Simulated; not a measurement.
# Zr4Si2, r2SCAN0: a self-consistent calculation at fixed positions

Program: an electronic-structure code (development build), plane waves with its own PAW datasets. The cell is strained, with displaced atoms. It was generated, and needn't be a real material.

## Input

Lengths are in Å, energies in eV and positions fractional. Keys for the starting density, mixing and convergence are left out.

```yaml
crystal:
  lattice:
    - [0.012082, 0.01778, 5.341315]
    - [3.329451, -3.333287, 2.667099]
    - [3.321983, 3.337901, -2.65201]
  atoms:
    - { symbol: Zr, position: [0.628843, 0.529915, 0.794422] }
    - { symbol: Zr, position: [0.202293, 0.199802, 0.50267] }
    - { symbol: Zr, position: [0.342126, 0.490722, 0.232169] }
    - { symbol: Zr, position: [0.854741, 0.844408, 0.497109] }
    - { symbol: Si, position: [0.173497, 0.001787, 0.994327] }
    - { symbol: Si, position: [0.68982, 0.068873, 0.022734] }
kpoints:
  mp_grid: { grid: [3, 2, 2], shift: [0, 0, 0] }
magnetization:
  spin_polarized: false
scf:
  occupations: { method: fermi_dirac }
hamiltonian:
  pseudopotentials: { kind: paw }
  xc: r2scan0
basis:
  ecutwfc: 500
```

## Result

The hybrid ran on the mesh above. Its free energy and density were then corrected to a 4×4×4 mesh, by adding the change that an r2SCAN run showed between the two meshes.

- Free energy: -18058.3760 eV per cell, -3009.7293 eV per atom (its zero depends on the PAW datasets)
- Valence electrons: 56
- k-points at the start of the run: 8
- Spin: not polarised

Electrons near each atom are the smooth valence density's integral over a sphere (radii in Å: Zr 1.40, Si 1.40). The spheres may overlap, only waves up to 11 Å⁻¹ are summed, and the values aren't ionic charges.

| Atom | Electrons |
|---|---|
| Zr 1 | 10.00 |
| Zr 2 | 10.05 |
| Zr 3 | 10.12 |
| Zr 4 | 10.03 |
| Si 5 | 3.57 |
| Si 6 | 3.63 |

Long-wave Fourier components of the smooth valence density, as its integral over the cell times exp(-iG·r), in electrons:

| h k l | d, Å | Re | Im |
|---|---|---|---|
| 0 0 1 | 4.720 | -9.32 | -0.58 |
| 0 1 0 | 4.713 | -5.14 | -1.02 |
| 1 0 0 | 4.187 | -2.49 | -2.19 |
| 1 1 0 | 4.174 | 0.37 | 3.52 |
| 1 1 -1 | 4.160 | -2.22 | -4.08 |
| 1 0 -1 | 4.155 | 2.60 | 3.13 |
| 0 1 -1 | 3.344 | -4.08 | 0.30 |
| 0 1 1 | 3.326 | -6.98 | 0.65 |
| 2 1 -1 | 2.671 | 17.3 | -3.85 |
| 1 0 1 | 2.618 | -12.7 | 0.81 |
| 1 -1 0 | 2.611 | 16.4 | 0.55 |
| 1 1 1 | 2.610 | 15.1 | -2.26 |
| 1 2 -1 | 2.602 | 16.9 | -3.84 |
| 1 2 0 | 2.601 | -11.8 | 4.34 |

This state isn't known to be the ground state.
